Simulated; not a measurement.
# DyC2Os, a composed functional: a self-consistent calculation at fixed positions

Program: an electronic-structure code (development build), plane waves with its own PAW datasets. The cell is a known structure type with other elements put in, at an estimated volume. It was generated, and needn't be a real material.

## Input

Lengths are in Å, energies in eV and positions fractional. Keys for the starting density, mixing and convergence are left out.

```yaml
crystal:
  lattice:
    - [-3.635183, 0.0, 0.0]
    - [0.0, -2.297575, 3.079466]
    - [0.0, 2.297575, 3.079466]
  atoms:
    - { symbol: Dy, position: [0.0, 0.0, 0.0] }
    - { symbol: C, position: [0.5, 0.145, 0.453] }
    - { symbol: C, position: [0.5, 0.453, 0.145] }
    - { symbol: Os, position: [0.5, 0.622, 0.622] }
kpoints:
  mp_grid: { grid: [5, 5, 5], shift: [0.5, 0.0, 0.0] }
magnetization:
  spin_polarized: false
scf:
  occupations: { method: methfessel_paxton, width: 0.0361 }
  lower_state_search: "off"
hamiltonian:
  pseudopotentials: { kind: paw }
  xc: { exchange: slater, correlation: lda }
basis:
  ecutwfc: 420
```

## Result

- Free energy: -21991.6778 eV per cell, -5497.9195 eV per atom (its zero depends on the PAW datasets)
- Energy extrapolated to zero smearing: -21991.6771 eV per cell
- Valence electrons: 44
- k-points at the start of the run: 27
- Spin: not polarised

Electrons near each atom are the smooth valence density's integral over a sphere (radii in Å: Dy 1.40, C 1.06, Os 1.40). The spheres may overlap, only waves up to 11 Å⁻¹ are summed, and the values aren't ionic charges.

| Atom | Electrons |
|---|---|
| Dy 1 | 18.10 |
| C 2 | 4.34 |
| C 3 | 4.34 |
| Os 4 | 15.56 |

Long-wave Fourier components of the smooth valence density, as its integral over the cell times exp(-iG·r), in electrons:

| h k l | d, Å | Re | Im |
|---|---|---|---|
| 0 0 1 | 3.683 | 5.66 | 4.61 |
| 0 1 0 | 3.683 | 5.66 | 4.61 |
| 1 0 0 | 3.635 | -1.89 | 0.00 |
| 0 1 1 | 3.079 | 9.31 | -6.63 |
| 1 0 1 | 2.587 | 17.4 | -3.19 |
| 1 0 -1 | 2.587 | 17.4 | 3.19 |
| 1 1 0 | 2.587 | 17.4 | -3.19 |
| 1 -1 0 | 2.587 | 17.4 | 3.19 |
| 1 1 1 | 2.350 | 12.9 | 4.72 |
| 1 -1 -1 | 2.350 | 12.9 | -4.72 |
| 0 1 -1 | 2.298 | 15.3 | 0.00 |
| 1 1 -1 | 1.942 | 4.42 | 0.00 |
| 1 -1 1 | 1.942 | 4.42 | 0.00 |
| 0 1 2 | 1.874 | 11.8 | 4.04 |

This state isn't known to be the ground state.
